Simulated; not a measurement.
# Rh3S8P2, PBE: a self-consistent calculation at fixed positions

Program: an electronic-structure code (development build), plane waves with its own PAW datasets. The cell is a known structure type with other elements put in, then strained and with its atoms displaced. It was generated, and needn't be a real material.

## Input

Lengths are in Å, energies in eV and positions fractional. Keys for the starting density, mixing and convergence are left out.

```yaml
crystal:
  lattice:
    - [6.765447, 0.007829, 0.006799]
    - [-3.375943, 5.890335, 0.002597]
    - [0.0072, 0.007332, 7.208798]
  atoms:
    - { symbol: Rh, position: [0.491397, 0.003257, 0.000871] }
    - { symbol: Rh, position: [0.011991, 0.480616, 0.984844] }
    - { symbol: Rh, position: [0.508836, 0.492567, 0.003802] }
    - { symbol: S, position: [0.160802, 0.798837, 0.177308] }
    - { symbol: S, position: [0.159113, 0.330988, 0.160988] }
    - { symbol: S, position: [0.661054, 0.821934, 0.185947] }
    - { symbol: S, position: [0.803256, 0.172084, 0.815965] }
    - { symbol: S, position: [0.34368, 0.165014, 0.831941] }
    - { symbol: S, position: [0.822665, 0.659791, 0.805477] }
    - { symbol: P, position: [0.348277, 0.677684, 0.31509] }
    - { symbol: P, position: [0.666016, 0.321173, 0.715093] }
    - { symbol: S, position: [0.367847, 0.679418, 0.557617] }
    - { symbol: S, position: [0.649958, 0.345647, 0.435856] }
kpoints:
  mp_grid: { grid: [3, 3, 3], shift: [0.5, 0.0, 0.5] }
magnetization:
  spin_polarized: false
scf:
  occupations: { method: fermi_dirac }
  lower_state_search: "off"
hamiltonian:
  pseudopotentials: { kind: paw }
  xc: pbe
basis:
  ecutwfc: 420
```

## Result

- Free energy: -27936.1979 eV per cell, -2148.9383 eV per atom (its zero depends on the PAW datasets)
- Energy extrapolated to zero smearing: -27936.0436 eV per cell
- Valence electrons: 109
- k-points at the start of the run: 14
- Spin: not polarised

Electrons near each atom are the smooth valence density's integral over a sphere (radii in Å: Rh 1.40, S 1.32, P 1.39). The spheres may overlap, only waves up to 11 Å⁻¹ are summed, and the values aren't ionic charges.

| Atom | Electrons |
|---|---|
| Rh 1 | 16.52 |
| Rh 2 | 16.54 |
| Rh 3 | 16.41 |
| S 4 | 5.56 |
| S 5 | 5.54 |
| S 6 | 5.53 |
| S 7 | 6.01 |
| S 8 | 5.72 |
| S 9 | 5.47 |
| P 10 | 5.90 |
| P 11 | 6.04 |
| S 12 | 5.72 |
| S 13 | 5.33 |

Long-wave Fourier components of the smooth valence density, as its integral over the cell times exp(-iG·r), in electrons:

| h k l | d, Å | Re | Im |
|---|---|---|---|
| 0 0 1 | 7.209 | 47.5 | 1.30 |
| 0 1 0 | 5.894 | -19.6 | -2.07 |
| 1 0 0 | 5.874 | -21.4 | 0.26 |
| 1 -1 0 | 5.862 | -18.9 | 0.10 |
| 0 1 1 | 4.568 | 2.11 | -4.58 |
| 1 0 1 | 4.560 | -15.8 | -0.84 |
| 0 1 -1 | 4.559 | -17.3 | -3.82 |
| 1 -1 1 | 4.550 | 0.50 | -2.27 |
| 1 0 -1 | 4.547 | 2.73 | -2.59 |
| 1 -1 -1 | 4.546 | -17.5 | 1.98 |
| 0 0 2 | 3.604 | 25.3 | 2.00 |
| 1 1 0 | 3.401 | -7.74 | -1.49 |
| 1 -2 0 | 3.394 | -7.68 | -2.90 |
| 2 -1 0 | 3.383 | -7.06 | 6.04 |

This state isn't known to be the ground state.
